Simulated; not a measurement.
# F6KVCs2, r2SCAN with spin-orbit coupling: a self-consistent calculation at fixed positions

Program: an electronic-structure code (development build), plane waves with its own PAW datasets. The cell is strained, with displaced atoms. It was generated, and needn't be a real material.

## Input

Lengths are in Å, energies in eV and positions fractional. Keys for the starting density, mixing and convergence are left out.

```yaml
crystal:
  lattice:
    - [-0.057696, 4.569134, 4.367805]
    - [4.468893, 0.068253, 4.241856]
    - [4.608303, 4.582594, -0.071157]
  atoms:
    - { symbol: F, position: [0.791695, 0.200233, 0.223217] }
    - { symbol: F, position: [0.190323, 0.783617, 0.24273] }
    - { symbol: F, position: [0.198988, 0.833814, 0.823182] }
    - { symbol: F, position: [0.780761, 0.192432, 0.825226] }
    - { symbol: F, position: [0.214456, 0.236834, 0.768569] }
    - { symbol: F, position: [0.759385, 0.806347, 0.204711] }
    - { symbol: K, position: [0.521731, 0.532097, 0.441253] }
    - { symbol: V, position: [0.965764, 0.048066, 0.01369] }
    - { symbol: Cs, position: [0.236928, 0.217867, 0.235578] }
    - { symbol: Cs, position: [0.774538, 0.730629, 0.78663] }
kpoints:
  mp_grid: { grid: [4, 4, 4], shift: [0.0, 0.0, 0.5] }
magnetization:
  noncollinear: true
  spin_orbit: true
scf:
  occupations: { method: fermi_dirac }
hamiltonian:
  pseudopotentials: { kind: paw_fr }
  xc: r2scan
basis:
  ecutwfc: 500
```

## Result

- Free energy: -20673.6456 eV per cell, -2067.3646 eV per atom (its zero depends on the PAW datasets)
- Energy extrapolated to zero smearing: -20673.4962 eV per cell
- Valence electrons: 82
- k-points at the start of the run: 32
- Spin: spinor wavefunctions, with every site's spin moment under 0.01 μB

Electrons near each atom are the smooth valence density's integral over a sphere (radii in Å: F 0.96, K 1.40, V 1.40, Cs 1.40). The spheres may overlap, only waves up to 11 Å⁻¹ are summed, and the values aren't ionic charges.

| Atom | Electrons |
|---|---|
| F 1 | 6.87 |
| F 2 | 6.75 |
| F 3 | 6.77 |
| F 4 | 6.83 |
| F 5 | 6.76 |
| F 6 | 6.79 |
| K 7 | 7.95 |
| V 8 | 14.37 |
| Cs 9 | 6.71 |
| Cs 10 | 6.70 |

Long-wave Fourier components of the smooth valence density, as its integral over the cell times exp(-iG·r), in electrons:

| h k l | d, Å | Re | Im |
|---|---|---|---|
| 0 0 1 | 5.257 | 16.0 | -4.69 |
| 1 0 0 | 5.240 | 14.2 | 3.62 |
| 1 1 1 | 5.145 | 10.7 | -3.61 |
| 0 1 0 | 5.043 | 15.5 | -2.20 |
| 0 1 1 | 4.564 | 22.1 | -3.74 |
| 1 0 1 | 4.541 | 20.9 | 5.91 |
| 1 1 0 | 4.337 | 19.2 | -2.54 |
| 1 1 2 | 3.249 | 13.5 | 6.77 |
| 1 0 -1 | 3.216 | 10.6 | 2.00 |
| 1 -1 0 | 3.190 | 12.3 | 4.38 |
| 2 1 1 | 3.157 | 10.2 | -3.92 |
| 0 1 -1 | 3.116 | 10.7 | -3.22 |
| 1 2 1 | 3.076 | 12.2 | 0.39 |
| 0 1 2 | 2.783 | -3.11 | -3.34 |

A later search on this cell and these settings reached a state 142 meV per atom lower, so the state above isn't the ground state.
